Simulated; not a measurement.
# ErAg, PBE: a self-consistent calculation at fixed positions

Program: an electronic-structure code (development build), plane waves with its own PAW datasets. The cell is a known structure type with other elements put in, then strained and with its atoms displaced. It was generated, and needn't be a real material.

## Input

Lengths are in Å, energies in eV and positions fractional. Keys for the starting density, mixing and convergence are left out.

```yaml
crystal:
  lattice:
    - [3.658048, 0.007335, -0.031607]
    - [0.007335, 3.623124, -0.039292]
    - [-0.031607, -0.039292, 3.539361]
  atoms:
    - { symbol: Er, position: [0.504753, 0.527165, 0.461208] }
    - { symbol: Ag, position: [0.946571, 0.086754, 0.959553] }
kpoints:
  mp_grid: { grid: [5, 5, 5], shift: [0.0, 0.0, 0.5] }
magnetization:
  spin_polarized: false
scf:
  occupations: { method: fermi_dirac }
  lower_state_search: "off"
hamiltonian:
  pseudopotentials: { kind: paw }
  xc: pbe
basis:
  ecutwfc: 420
```

## Result

- Free energy: -19677.2278 eV per cell, -9838.6139 eV per atom (its zero depends on the PAW datasets)
- Energy extrapolated to zero smearing: -19676.9471 eV per cell
- Valence electrons: 41
- k-points at the start of the run: 63
- Spin: not polarised

Electrons near each atom are the smooth valence density's integral over a sphere (radii in Å: Er 1.40, Ag 1.40). The spheres may overlap, only waves up to 11 Å⁻¹ are summed, and the values aren't ionic charges.

| Atom | Electrons |
|---|---|
| Er 1 | 20.02 |
| Ag 2 | 18.14 |

Long-wave Fourier components of the smooth valence density, as its integral over the cell times exp(-iG·r), in electrons:

| h k l | d, Å | Re | Im |
|---|---|---|---|
| 1 0 0 | 3.658 | -2.75 | 5.22 |
| 0 1 0 | 3.622 | -3.79 | -4.65 |
| 0 0 1 | 3.538 | -1.91 | -0.32 |
| 1 1 0 | 2.579 | 23.7 | -4.92 |
| 1 -1 0 | 2.569 | 19.9 | 10.4 |
| 1 0 -1 | 2.566 | 23.6 | -2.62 |
| 0 1 -1 | 2.559 | 19.6 | -13.1 |
| 1 0 1 | 2.521 | 21.6 | 8.78 |
| 0 1 1 | 2.504 | 23.1 | -2.17 |
| 1 1 -1 | 2.112 | -1.98 | 0.75 |
| 1 -1 1 | 2.082 | -6.36 | 3.84 |
| 1 -1 -1 | 2.076 | -3.70 | 6.21 |
| 1 1 1 | 2.057 | -2.09 | -0.08 |
| 2 0 0 | 1.829 | 14.9 | 4.00 |

This state isn't known to be the ground state.
